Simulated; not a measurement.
# V2Na2F4O4, r2SCAN: a self-consistent calculation at fixed positions

Program: an electronic-structure code (development build), plane waves with its own PAW datasets. The cell is disordered. It was generated, and needn't be a real material.

## Input

Lengths are in Å, energies in eV and positions fractional. Keys for the starting density, mixing and convergence are left out.

```yaml
crystal:
  lattice:
    - [5.661634, 0.400069, 0.07427]
    - [0.592864, 5.691384, -0.414826]
    - [-0.775962, -0.033406, 5.336555]
  atoms:
    - { symbol: V, position: [0.056151, 0.008535, 0.95901] }
    - { symbol: V, position: [0.073683, 0.448524, 0.59262] }
    - { symbol: Na, position: [0.506623, 0.749727, 0.687069] }
    - { symbol: Na, position: [0.375513, 0.409164, 0.12902] }
    - { symbol: F, position: [0.87349, 0.576367, 0.961916] }
    - { symbol: F, position: [0.077809, 0.900352, 0.521655] }
    - { symbol: F, position: [0.666512, 0.9367, 0.10352] }
    - { symbol: F, position: [0.874147, 0.154078, 0.336974] }
    - { symbol: O, position: [0.69621, 0.669863, 0.272252] }
    - { symbol: O, position: [0.41468, 0.997078, 0.299295] }
    - { symbol: O, position: [0.477943, 0.191083, 0.602313] }
    - { symbol: O, position: [0.010262, 0.713524, 0.245631] }
kpoints:
  mp_grid: { grid: [3, 3, 4], shift: [0.0, 0.5, 0.5] }
magnetization:
  spin_polarized: false
scf:
  occupations: { method: fermi_dirac, width: 0.0214 }
  lower_state_search: "off"
hamiltonian:
  pseudopotentials: { kind: paw }
  xc: r2scan
basis:
  ecutwfc: 500
```

## Result

- Free energy: -14300.5932 eV per cell, -1191.7161 eV per atom (its zero depends on the PAW datasets)
- Energy extrapolated to zero smearing: -14300.5853 eV per cell
- Valence electrons: 96
- k-points at the start of the run: 18
- Spin: not polarised

Electrons near each atom are the smooth valence density's integral over a sphere (radii in Å: V 1.40, Na 1.40, F 0.96, O 0.95). The spheres may overlap, only waves up to 11 Å⁻¹ are summed, and the values aren't ionic charges.

| Atom | Electrons |
|---|---|
| V 1 | 11.33 |
| V 2 | 11.36 |
| Na 3 | 8.23 |
| Na 4 | 8.21 |
| F 5 | 6.63 |
| F 6 | 6.62 |
| F 7 | 6.60 |
| F 8 | 6.63 |
| O 9 | 5.31 |
| O 10 | 5.28 |
| O 11 | 5.30 |
| O 12 | 5.34 |

Long-wave Fourier components of the smooth valence density, as its integral over the cell times exp(-iG·r), in electrons:

| h k l | d, Å | Re | Im |
|---|---|---|---|
| 0 1 0 | 5.637 | 6.79 | 8.51 |
| 1 0 0 | 5.553 | 11.5 | -0.66 |
| 0 0 1 | 5.332 | -1.25 | -9.64 |
| 1 1 0 | 4.321 | -9.15 | 1.78 |
| 1 0 -1 | 4.094 | -7.24 | 4.58 |
| 0 1 -1 | 4.021 | 2.18 | 8.79 |
| 0 1 1 | 3.742 | 2.39 | -1.72 |
| 1 -1 0 | 3.670 | 6.46 | 0.60 |
| 1 0 1 | 3.639 | 8.15 | 7.62 |
| 1 1 -1 | 3.627 | -7.08 | 2.49 |
| 1 1 1 | 3.140 | 11.1 | 1.05 |
| 1 -1 -1 | 3.068 | 16.7 | 0.80 |
| 1 -1 1 | 2.981 | 11.8 | -7.83 |
| 0 2 0 | 2.819 | 11.8 | 1.37 |

This state isn't known to be the ground state.
